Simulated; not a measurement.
# I2O2Cl2, PBE: a self-consistent calculation at fixed positions

Program: an electronic-structure code (development build), plane waves with its own PAW datasets. The cell is strained, with displaced atoms. It was generated, and needn't be a real material.

## Input

Lengths are in Å, energies in eV and positions fractional. Keys for the starting density, mixing and convergence are left out.

```yaml
crystal:
  lattice:
    - [4.066709, -0.000709, 0.034917]
    - [-0.000615, 3.624168, 0.023578]
    - [0.069405, 0.054076, 8.277627]
  atoms:
    - { symbol: I, position: [0.997236, 0.51177, 0.114608] }
    - { symbol: I, position: [0.472628, 0.986562, 0.880376] }
    - { symbol: O, position: [0.940251, 0.036668, 0.968796] }
    - { symbol: O, position: [0.482052, 0.504146, 0.032365] }
    - { symbol: Cl, position: [0.009834, 0.990552, 0.342449] }
    - { symbol: Cl, position: [0.485524, 0.508265, 0.654485] }
kpoints:
  mp_grid: { grid: [5, 5, 2], shift: [0.5, 0.5, 0.0] }
magnetization:
  spin_polarized: false
scf:
  occupations: { method: fermi_dirac, width: 0.1088 }
  lower_state_search: "off"
hamiltonian:
  pseudopotentials: { kind: paw }
  xc: pbe
basis:
  ecutwfc: 420
```

## Result

- Free energy: -18309.8860 eV per cell, -3051.6477 eV per atom (its zero depends on the PAW datasets)
- Energy extrapolated to zero smearing: -18309.8251 eV per cell
- Valence electrons: 60
- k-points at the start of the run: 26
- Spin: not polarised

Electrons near each atom are the smooth valence density's integral over a sphere (radii in Å: I 1.40, O 0.95, Cl 1.28). The spheres may overlap, only waves up to 11 Å⁻¹ are summed, and the values aren't ionic charges.

| Atom | Electrons |
|---|---|
| I 1 | 15.21 |
| I 2 | 15.20 |
| O 3 | 5.71 |
| O 4 | 5.71 |
| Cl 5 | 6.20 |
| Cl 6 | 6.20 |

Long-wave Fourier components of the smooth valence density, as its integral over the cell times exp(-iG·r), in electrons:

| h k l | d, Å | Re | Im |
|---|---|---|---|
| 0 0 1 | 8.276 | 27.1 | 0.25 |
| 0 0 2 | 4.138 | 8.14 | -0.04 |
| 1 0 0 | 4.066 | -0.11 | -1.33 |
| 1 0 1 | 3.674 | 1.26 | -20.6 |
| 1 0 -1 | 3.625 | -0.96 | 20.9 |
| 0 1 0 | 3.624 | -0.12 | 1.32 |
| 0 1 1 | 3.336 | -0.11 | 9.73 |
| 0 1 -1 | 3.304 | -0.43 | -9.49 |
| 1 0 2 | 2.925 | 1.25 | -8.80 |
| 1 0 -2 | 2.876 | -0.66 | 10.9 |
| 0 0 3 | 2.759 | 1.98 | -0.41 |
| 0 1 2 | 2.744 | -0.46 | 26.4 |
| 0 1 -2 | 2.709 | -1.04 | -27.5 |
| 1 -1 0 | 2.706 | -4.93 | 1.29 |

This state isn't known to be the ground state.
